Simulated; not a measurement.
# Zn12Pr4, PBE: a self-consistent calculation at fixed positions

Program: an electronic-structure code (development build), plane waves with its own PAW datasets. The cell is a known structure type with other elements put in, then strained and with its atoms displaced. It was generated, and needn't be a real material.

## Input

Lengths are in Å, energies in eV and positions fractional. Keys for the starting density, mixing and convergence are left out.

```yaml
crystal:
  lattice:
    - [7.023538, 0.010618, 0.075763]
    - [0.006922, 4.56721, -0.021246]
    - [0.124431, -0.053529, 11.396717]
  atoms:
    - { symbol: Zn, position: [0.936918, 0.254054, 0.845434] }
    - { symbol: Zn, position: [0.586328, 0.753227, 0.346883] }
    - { symbol: Zn, position: [0.436838, 0.227325, 0.648887] }
    - { symbol: Zn, position: [0.069876, 0.78454, 0.145719] }
    - { symbol: Zn, position: [0.240711, 0.240634, 0.048725] }
    - { symbol: Zn, position: [0.257202, 0.748744, 0.55415] }
    - { symbol: Zn, position: [0.731499, 0.221784, 0.456009] }
    - { symbol: Zn, position: [0.752866, 0.737016, 0.957626] }
    - { symbol: Zn, position: [0.541523, 0.216973, 0.890622] }
    - { symbol: Zn, position: [0.96685, 0.740169, 0.385417] }
    - { symbol: Zn, position: [0.027899, 0.275912, 0.601101] }
    - { symbol: Zn, position: [0.451401, 0.727396, 0.095247] }
    - { symbol: Pr, position: [0.294383, 0.207119, 0.325494] }
    - { symbol: Pr, position: [0.20968, 0.745386, 0.836112] }
    - { symbol: Pr, position: [0.797926, 0.203661, 0.164287] }
    - { symbol: Pr, position: [0.716325, 0.743108, 0.65071] }
kpoints:
  mp_grid: { grid: [3, 4, 2], shift: [0.5, 0.0, 0.5] }
magnetization:
  spin_polarized: false
scf:
  occupations: { method: fermi_dirac }
  lower_state_search: "off"
hamiltonian:
  pseudopotentials: { kind: paw }
  xc: pbe
basis:
  ecutwfc: 420
```

## Result

- Free energy: -67567.0013 eV per cell, -4222.9376 eV per atom (its zero depends on the PAW datasets)
- Energy extrapolated to zero smearing: -67565.9550 eV per cell
- Valence electrons: 196
- k-points at the start of the run: 12
- Spin: not polarised

Electrons near each atom are the smooth valence density's integral over a sphere (radii in Å: Zn 1.40, Pr 1.40). The spheres may overlap, only waves up to 11 Å⁻¹ are summed, and the values aren't ionic charges.

| Atom | Electrons |
|---|---|
| Zn 1 | 11.12 |
| Zn 2 | 11.17 |
| Zn 3 | 11.13 |
| Zn 4 | 11.24 |
| Zn 5 | 11.18 |
| Zn 6 | 11.08 |
| Zn 7 | 11.15 |
| Zn 8 | 11.12 |
| Zn 9 | 11.06 |
| Zn 10 | 11.07 |
| Zn 11 | 11.07 |
| Zn 12 | 11.11 |
| Pr 13 | 10.37 |
| Pr 14 | 10.34 |
| Pr 15 | 10.37 |
| Pr 16 | 10.34 |

Long-wave Fourier components of the smooth valence density, as its integral over the cell times exp(-iG·r), in electrons:

| h k l | d, Å | Re | Im |
|---|---|---|---|
| 0 0 1 | 11.394 | 0.59 | -0.44 |
| 1 0 0 | 7.022 | 0.77 | 0.89 |
| 1 0 1 | 6.037 | -2.07 | -4.35 |
| 1 0 -1 | 5.921 | -2.69 | -2.26 |
| 0 0 2 | 5.697 | 14.2 | -2.82 |
| 0 1 0 | 4.567 | 7.66 | 0.93 |
| 1 0 2 | 4.472 | -20.9 | 0.70 |
| 1 0 -2 | 4.378 | 16.8 | 2.28 |
| 0 1 -1 | 4.253 | -16.1 | 5.45 |
| 0 1 1 | 4.226 | 17.8 | -4.13 |
| 1 1 0 | 3.834 | -2.15 | 0.77 |
| 1 -1 0 | 3.823 | -2.95 | -0.55 |
| 0 0 3 | 3.798 | 2.56 | 3.14 |
| 1 -1 1 | 3.646 | 8.55 | -6.77 |

This state isn't known to be the ground state.
